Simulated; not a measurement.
# HGeGaCa, PBE: a self-consistent calculation at fixed positions

Program: an electronic-structure code (development build), plane waves with its own PAW datasets. The cell is a known structure type with other elements put in, at an estimated volume. It was generated, and needn't be a real material.

## Input

Lengths are in Å, energies in eV and positions fractional. Keys for the starting density, mixing and convergence are left out.

```yaml
crystal:
  lattice:
    - [4.130203, 0.0, 0.0]
    - [-2.065101, 3.576864, 0.0]
    - [0.0, 0.0, 4.808323]
  atoms:
    - { symbol: H, position: [0.6667, 0.3333, 0.925] }
    - { symbol: Ge, position: [0.3333, 0.6667, 0.4337] }
    - { symbol: Ga, position: [0.6667, 0.3333, 0.5568] }
    - { symbol: Ca, position: [0.0, 0.0, 0.0] }
kpoints:
  mp_grid: { grid: [5, 5, 4], shift: [0.0, 0.0, 0.5] }
magnetization:
  spin_polarized: false
scf:
  occupations: { method: gaussian, width: 0.0295 }
  lower_state_search: "off"
hamiltonian:
  pseudopotentials: { kind: paw }
  xc: pbe
basis:
  ecutwfc: 420
```

## Result

- Free energy: -9912.3971 eV per cell, -2478.0993 eV per atom (its zero depends on the PAW datasets)
- Energy extrapolated to zero smearing: -9912.3971 eV per cell
- Valence electrons: 38
- k-points at the start of the run: 30
- Spin: not polarised

Electrons near each atom are the smooth valence density's integral over a sphere (radii in Å: H 0.66, Ge 1.40, Ga 1.40, Ca 1.40). The spheres may overlap, only waves up to 11 Å⁻¹ are summed, and the values aren't ionic charges.

| Atom | Electrons |
|---|---|
| H 1 | 0.66 |
| Ge 2 | 13.12 |
| Ga 3 | 12.28 |
| Ca 4 | 8.50 |

Long-wave Fourier components of the smooth valence density, as its integral over the cell times exp(-iG·r), in electrons:

| h k l | d, Å | Re | Im |
|---|---|---|---|
| 0 0 1 | 4.808 | -12.9 | -0.59 |
| 0 1 0 | 3.577 | -4.36 | 0.00 |
| 1 0 0 | 3.577 | -4.36 | 0.00 |
| 1 -1 0 | 3.577 | -4.38 | 0.00 |
| 0 1 1 | 2.870 | 19.8 | -0.60 |
| 0 1 -1 | 2.870 | 7.24 | -1.04 |
| 1 0 1 | 2.870 | 7.24 | 1.04 |
| 1 0 -1 | 2.870 | 19.8 | 0.60 |
| 1 -1 1 | 2.870 | 19.8 | -0.60 |
| 1 -1 -1 | 2.870 | 7.25 | -1.04 |
| 0 0 2 | 2.404 | 16.5 | 1.45 |
| 1 1 0 | 2.065 | 18.7 | 0.00 |
| 1 -2 0 | 2.065 | 18.7 | 0.00 |
| 2 -1 0 | 2.065 | 18.7 | 0.00 |

This state isn't known to be the ground state.
